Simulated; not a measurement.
# SPr, r2SCAN +U: a self-consistent calculation at fixed positions

Program: an electronic-structure code (development build), plane waves with its own PAW datasets. The cell matches entry 1538730 of the Crystallography Open Database, at 0.970 times its volume per atom.

## Input

Lengths are in Å, energies in eV and positions fractional. Keys for the starting density, mixing and convergence are left out.

```yaml
crystal:
  lattice:
    - [0.0, 2.843968, 2.843968]
    - [2.843968, 0.0, 2.843968]
    - [2.843968, 2.843968, 0.0]
  atoms:
    - { symbol: S, position: [0.5, 0.5, 0.5] }
    - { symbol: Pr, position: [0.0, 0.0, 0.0] }
kpoints:
  mp_grid: { grid: [6, 6, 6], shift: [0.0, 0.0, 0.0] }
magnetization:
  spin_polarized: false
scf:
  occupations: { method: fermi_dirac }
hamiltonian:
  pseudopotentials: { kind: paw }
  xc: r2scan
  hubbard:
    projectors: all-electron-ortho-atomic
    sites: [{ species: Pr, l: f, u_eff: 2.15 }]
basis:
  ecutwfc: 500
```

## Result

- Free energy: -7857.1385 eV per cell, -3928.5693 eV per atom (its zero depends on the PAW datasets)
- Energy extrapolated to zero smearing: -7857.1212 eV per cell
- Valence electrons: 19
- k-points at the start of the run: 112 (the crystal's symmetry wasn't imposed)
- Spin: not polarised

Electrons near each atom are the smooth valence density's integral over a sphere (radii in Å: S 1.32, Pr 1.40). The spheres may overlap, only waves up to 11 Å⁻¹ are summed, and the values aren't ionic charges.

| Atom | Electrons |
|---|---|
| S 1 | 5.54 |
| Pr 2 | 10.47 |

Eigenvalues of the Hubbard occupation matrices (for one spin):

- Pr 2 4f: 0.01 0.01 0.01 0.03 0.03 0.03 0.98

Long-wave Fourier components of the smooth valence density, as its integral over the cell times exp(-iG·r), in electrons:

| h k l | d, Å | Re | Im |
|---|---|---|---|
| 0 0 1 | 3.284 | 3.23 | 0.00 |
| 0 1 0 | 3.284 | 3.23 | 0.00 |
| 1 0 0 | 3.284 | 3.23 | 0.00 |
| 1 1 1 | 3.284 | 3.23 | 0.00 |
| 0 1 1 | 2.844 | 7.58 | 0.00 |
| 1 0 1 | 2.844 | 7.58 | 0.00 |
| 1 1 0 | 2.844 | 7.58 | 0.00 |
| 0 1 -1 | 2.011 | 3.30 | 0.00 |
| 1 0 -1 | 2.011 | 3.30 | 0.00 |
| 1 1 2 | 2.011 | 3.30 | 0.00 |
| 1 2 1 | 2.011 | 3.30 | 0.00 |
| 1 -1 0 | 2.011 | 3.30 | 0.00 |
| 2 1 1 | 2.011 | 3.30 | 0.00 |
| 0 1 2 | 1.715 | 1.10 | 0.00 |

A later search on this cell and these settings reached a lower state, so the state above isn't the ground state.
